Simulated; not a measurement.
# Hf4Si4Se4, PBE: a self-consistent calculation at fixed positions

Program: an electronic-structure code (development build), plane waves with its own PAW datasets. The cell is strained, with displaced atoms. It was generated, and needn't be a real material.

## Input

Lengths are in Å, energies in eV and positions fractional. Keys for the starting density, mixing and convergence are left out.

```yaml
crystal:
  lattice:
    - [7.187663, -0.106007, 0.128367]
    - [-0.053004, 3.68507, -0.063786]
    - [0.147109, -0.146197, 8.522368]
  atoms:
    - { symbol: Hf, position: [0.017494, 0.425887, 0.229895] }
    - { symbol: Hf, position: [0.466602, 0.523803, 0.22443] }
    - { symbol: Hf, position: [0.218226, 0.978828, 0.783759] }
    - { symbol: Hf, position: [0.758542, 0.051664, 0.801934] }
    - { symbol: Si, position: [0.986408, 0.083178, 0.996243] }
    - { symbol: Si, position: [0.498932, 0.937846, 0.016877] }
    - { symbol: Si, position: [0.284526, 0.424166, 0.031607] }
    - { symbol: Si, position: [0.703232, 0.492105, 0.991658] }
    - { symbol: Se, position: [0.033394, 0.509075, 0.571437] }
    - { symbol: Se, position: [0.479621, 0.500451, 0.619279] }
    - { symbol: Se, position: [0.230198, 0.950942, 0.409437] }
    - { symbol: Se, position: [0.805891, 0.993162, 0.37646] }
kpoints:
  mp_grid: { grid: [3, 5, 2], shift: [0.5, 0.0, 0.5] }
magnetization:
  spin_polarized: false
scf:
  occupations: { method: fermi_dirac }
  lower_state_search: "off"
hamiltonian:
  pseudopotentials: { kind: paw }
  xc: pbe
basis:
  ecutwfc: 420
```

## Result

- Free energy: -87305.5938 eV per cell, -7275.4662 eV per atom (its zero depends on the PAW datasets)
- Energy extrapolated to zero smearing: -87305.5160 eV per cell
- Valence electrons: 184
- k-points at the start of the run: 15
- Spin: not polarised

Electrons near each atom are the smooth valence density's integral over a sphere (radii in Å: Hf 1.40, Si 1.40, Se 1.40). The spheres may overlap, only waves up to 11 Å⁻¹ are summed, and the values aren't ionic charges.

| Atom | Electrons |
|---|---|
| Hf 1 | 24.26 |
| Hf 2 | 24.45 |
| Hf 3 | 23.98 |
| Hf 4 | 24.27 |
| Si 5 | 4.02 |
| Si 6 | 4.13 |
| Si 7 | 4.30 |
| Si 8 | 4.06 |
| Se 9 | 15.07 |
| Se 10 | 14.92 |
| Se 11 | 15.14 |
| Se 12 | 15.07 |

Long-wave Fourier components of the smooth valence density, as its integral over the cell times exp(-iG·r), in electrons:

| h k l | d, Å | Re | Im |
|---|---|---|---|
| 0 0 1 | 8.515 | -14.5 | -4.02 |
| 1 0 0 | 7.182 | 11.4 | -12.7 |
| 1 0 1 | 5.585 | -11.2 | 5.62 |
| 1 0 -1 | 5.399 | -4.44 | 10.3 |
| 0 0 2 | 4.257 | -52.3 | 10.1 |
| 1 0 2 | 3.719 | -9.55 | 14.2 |
| 0 1 0 | 3.682 | 0.32 | -5.77 |
| 1 0 -2 | 3.608 | 12.1 | -10.7 |
| 2 0 0 | 3.591 | 1.76 | 1.39 |
| 0 1 -1 | 3.422 | 6.27 | -49.9 |
| 2 0 1 | 3.350 | 6.50 | -45.3 |
| 0 1 1 | 3.339 | 5.28 | 35.3 |
| 1 -1 0 | 3.315 | 1.67 | 19.8 |
| 2 0 -1 | 3.269 | -18.5 | 42.6 |

This state isn't known to be the ground state.
